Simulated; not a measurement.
# Cs2S4Ag6, r2SCAN: a self-consistent calculation at fixed positions

Program: an electronic-structure code (development build), plane waves with its own PAW datasets. The cell is strained, with displaced atoms. It was generated, and needn't be a real material.

## Input

Lengths are in Å, energies in eV and positions fractional. Keys for the starting density, mixing and convergence are left out.

```yaml
crystal:
  lattice:
    - [0.022021, 4.364552, 0.014166]
    - [8.166374, -2.141097, -0.060501]
    - [3.602364, -0.00921, -8.217536]
  atoms:
    - { symbol: Cs, position: [0.135806, 0.272901, 0.958585] }
    - { symbol: Cs, position: [0.864036, 0.724906, 0.040417] }
    - { symbol: S, position: [0.196676, 0.382245, 0.319634] }
    - { symbol: S, position: [0.803633, 0.611761, 0.683698] }
    - { symbol: Ag, position: [0.594441, 0.192446, 0.351383] }
    - { symbol: Ag, position: [0.417142, 0.812457, 0.644161] }
    - { symbol: Ag, position: [0.674722, 0.375729, 0.572686] }
    - { symbol: Ag, position: [0.31075, 0.61755, 0.427792] }
    - { symbol: Ag, position: [0.067629, 0.115298, 0.601989] }
    - { symbol: Ag, position: [0.950098, 0.886469, 0.397151] }
    - { symbol: S, position: [0.516101, 0.039483, 0.763911] }
    - { symbol: S, position: [0.477193, 0.959272, 0.233829] }
kpoints:
  mp_grid: { grid: [4, 3, 3], shift: [0.0, 0.5, 0.5] }
magnetization:
  spin_polarized: false
scf:
  occupations: { method: fermi_dirac, width: 0.02 }
  lower_state_search: "off"
hamiltonian:
  pseudopotentials: { kind: paw }
  xc: r2scan
basis:
  ecutwfc: 500
```

## Result

- Free energy: -60624.8082 eV per cell, -5052.0673 eV per atom (its zero depends on the PAW datasets)
- Energy extrapolated to zero smearing: -60624.8082 eV per cell
- Valence electrons: 156
- k-points at the start of the run: 19
- Spin: not polarised

Electrons near each atom are the smooth valence density's integral over a sphere (radii in Å: Cs 1.40, S 1.32, Ag 1.40). The spheres may overlap, only waves up to 11 Å⁻¹ are summed, and the values aren't ionic charges.

| Atom | Electrons |
|---|---|
| Cs 1 | 6.69 |
| Cs 2 | 6.69 |
| S 3 | 5.32 |
| S 4 | 5.29 |
| Ag 5 | 18.05 |
| Ag 6 | 18.05 |
| Ag 7 | 18.06 |
| Ag 8 | 18.04 |
| Ag 9 | 18.10 |
| Ag 10 | 18.07 |
| S 11 | 5.36 |
| S 12 | 5.34 |

Long-wave Fourier components of the smooth valence density, as the integral over the cell of the density times exp(-iG·r), in electrons:

| h k l | d, Å | Re | Im |
|---|---|---|---|
| 0 0 1 | 8.194 | -71.2 | -0.23 |
| 0 1 0 | 7.468 | 14.2 | -1.01 |
| 0 1 1 | 7.160 | -5.47 | 0.74 |
| 0 1 -1 | 4.655 | -1.83 | 0.25 |
| 0 1 2 | 4.434 | -14.5 | -0.35 |
| 1 0 0 | 4.203 | -8.99 | -1.39 |
| 1 -1 0 | 4.176 | -4.47 | -1.41 |
| 0 0 2 | 4.097 | 14.1 | -0.19 |
| 0 2 1 | 4.083 | -1.42 | -0.58 |
| 1 -1 -1 | 3.916 | 6.77 | -0.25 |
| 1 0 1 | 3.916 | 9.46 | 0.24 |
| 0 2 0 | 3.734 | -16.5 | 0.65 |
| 1 0 -1 | 3.585 | 6.02 | 2.52 |
| 0 2 2 | 3.580 | 2.60 | 0.62 |

This state isn't known to be the ground state.
